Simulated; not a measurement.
# CuAl17N18, LDA +U: a self-consistent calculation at fixed positions

Program: an electronic-structure code (development build), plane waves with its own PAW datasets. The cell is a crystal's, with a point defect. It was generated, and needn't be a real material.

## Input

Lengths are in Å, energies in eV and positions fractional. Keys for the starting density, mixing and convergence are left out.

```yaml
crystal:
  lattice:
    - [9.36066122, 0.0, 0.0]
    - [-4.68033061, 8.10657041, 0.0]
    - [0.0, 0.0, 5.03915596]
  atoms:
    - { symbol: Cu, position: [0.111111111, 0.888888889, 0.0], spin: 2.0 }
    - { symbol: Al, position: [0.111111111, 0.222222222, 0.0] }
    - { symbol: Al, position: [0.111111111, 0.555555556, 0.0] }
    - { symbol: Al, position: [0.444444444, 0.888888889, 0.0] }
    - { symbol: Al, position: [0.444444444, 0.222222222, 0.0] }
    - { symbol: Al, position: [0.444444444, 0.555555556, 0.0] }
    - { symbol: Al, position: [0.777777778, 0.888888889, 0.0] }
    - { symbol: Al, position: [0.777777778, 0.222222222, 0.0] }
    - { symbol: Al, position: [0.777777778, 0.555555556, 0.0] }
    - { symbol: Al, position: [0.222222222, 0.777777778, 0.5] }
    - { symbol: Al, position: [0.222222222, 0.111111111, 0.5] }
    - { symbol: Al, position: [0.222222222, 0.444444444, 0.5] }
    - { symbol: Al, position: [0.555555556, 0.777777778, 0.5] }
    - { symbol: Al, position: [0.555555556, 0.111111111, 0.5] }
    - { symbol: Al, position: [0.555555556, 0.444444444, 0.5] }
    - { symbol: Al, position: [0.888888889, 0.777777778, 0.5] }
    - { symbol: Al, position: [0.888888889, 0.111111111, 0.5] }
    - { symbol: Al, position: [0.888888889, 0.444444444, 0.5] }
    - { symbol: "N", position: [0.111111111, 0.888888889, 0.372848067] }
    - { symbol: "N", position: [0.111111111, 0.222222222, 0.379] }
    - { symbol: "N", position: [0.111111111, 0.555555556, 0.379] }
    - { symbol: "N", position: [0.444444444, 0.888888889, 0.379] }
    - { symbol: "N", position: [0.444444444, 0.222222222, 0.379] }
    - { symbol: "N", position: [0.444444444, 0.555555556, 0.379] }
    - { symbol: "N", position: [0.777777778, 0.888888889, 0.379] }
    - { symbol: "N", position: [0.777777778, 0.222222222, 0.379] }
    - { symbol: "N", position: [0.777777778, 0.555555556, 0.379] }
    - { symbol: "N", position: [0.220411089, 0.779588911, 0.880972324] }
    - { symbol: "N", position: [0.220411089, 0.107488845, 0.880972324] }
    - { symbol: "N", position: [0.222222222, 0.444444444, 0.879] }
    - { symbol: "N", position: [0.555555556, 0.777777778, 0.879] }
    - { symbol: "N", position: [0.555555556, 0.111111111, 0.879] }
    - { symbol: "N", position: [0.555555556, 0.444444444, 0.879] }
    - { symbol: "N", position: [0.892511155, 0.779588911, 0.880972324] }
    - { symbol: "N", position: [0.888888889, 0.111111111, 0.879] }
    - { symbol: "N", position: [0.888888889, 0.444444444, 0.879] }
kpoints:
  mp_grid: { grid: [3, 3, 4], shift: [0.0, 0.0, 0.5] }
magnetization:
  spin_polarized: true
scf:
  occupations: { method: fermi_dirac, width: 0.0847 }
hamiltonian:
  pseudopotentials: { kind: paw }
  xc: lda
  hubbard:
    projectors: all-electron-ortho-atomic
    sites: [{ species: Cu, l: d, u_eff: 2.66 }]
basis:
  ecutwfc: 420
```

## Result

- Free energy: -22052.5180 eV per cell, -612.5699 eV per atom (its zero depends on the PAW datasets)
- Energy extrapolated to zero smearing: -22052.4602 eV per cell
- Valence electrons: 160
- k-points at the start of the run: 8
- Spin: collinear
- Total spin moment of the cell: about 1.9 μB

Electrons near each atom are the smooth valence density's integral over a sphere (radii in Å: Cu 1.40, Al 1.40, N 1.02). The spheres may overlap, only waves up to 11 Å⁻¹ are summed, and the values aren't ionic charges. The spin moments are the program's own, from other spheres that don't overlap.

| Atom | Electrons | Spin moment, μB |
|---|---|---|
| Cu 1 | 19.76 | 0.63 |
| Al 2 | 3.36 | 0.00 |
| Al 3 | 3.36 | 0.00 |
| Al 4 | 3.36 | 0.00 |
| Al 5 | 3.36 | 0.00 |
| Al 6 | 3.37 | 0.00 |
| Al 7 | 3.36 | 0.00 |
| Al 8 | 3.37 | 0.00 |
| Al 9 | 3.36 | 0.00 |
| Al 10 | 3.34 | 0.00 |
| Al 11 | 3.34 | 0.00 |
| Al 12 | 3.39 | 0.00 |
| Al 13 | 3.39 | 0.00 |
| Al 14 | 3.37 | 0.00 |
| Al 15 | 3.39 | 0.00 |
| Al 16 | 3.34 | 0.00 |
| Al 17 | 3.37 | 0.00 |
| Al 18 | 3.37 | 0.00 |
| N 19 | 5.04 | 0.23 |
| N 20 | 5.12 | 0.01 |
| N 21 | 5.12 | 0.01 |
| N 22 | 5.12 | 0.01 |
| N 23 | 5.12 | 0.01 |
| N 24 | 5.13 | 0.00 |
| N 25 | 5.12 | 0.01 |
| N 26 | 5.13 | 0.00 |
| N 27 | 5.12 | 0.01 |
| N 28 | 5.06 | 0.19 |
| N 29 | 5.06 | 0.19 |
| N 30 | 5.12 | 0.02 |
| N 31 | 5.12 | 0.02 |
| N 32 | 5.13 | 0.00 |
| N 33 | 5.12 | 0.02 |
| N 34 | 5.06 | 0.19 |
| N 35 | 5.12 | 0.00 |
| N 36 | 5.13 | 0.00 |

Eigenvalues of the Hubbard occupation matrices (spin up; spin down):

- Cu 1 3d: 0.98 0.98 0.99 1.00 1.00; 0.71 0.83 0.83 0.99 0.99

Long-wave Fourier components of the smooth valence density, as its integral over the cell times exp(-iG·r), in electrons:

| h k l | d, Å | Re | Im |
|---|---|---|---|
| 0 1 0 | 8.107 | 12.3 | 10.2 |
| 1 0 0 | 8.107 | 12.3 | -10.2 |
| 1 -1 0 | 8.107 | 2.70 | -15.7 |
| 0 0 1 | 5.039 | 15.6 | -0.28 |
| 1 1 0 | 4.680 | 15.5 | 0.00 |
| 1 -2 0 | 4.680 | -7.74 | -13.4 |
| 2 -1 0 | 4.680 | -7.74 | -13.4 |
| 0 1 1 | 4.280 | 11.9 | 9.83 |
| 0 1 -1 | 4.280 | 11.7 | 9.88 |
| 1 0 1 | 4.280 | 11.7 | -9.88 |
| 1 0 -1 | 4.280 | 11.9 | -9.83 |
| 1 -1 1 | 4.280 | 2.55 | -15.2 |
| 1 -1 -1 | 4.280 | 2.70 | -15.1 |
| 0 2 0 | 4.053 | 2.89 | 14.9 |

This state isn't known to be the ground state.
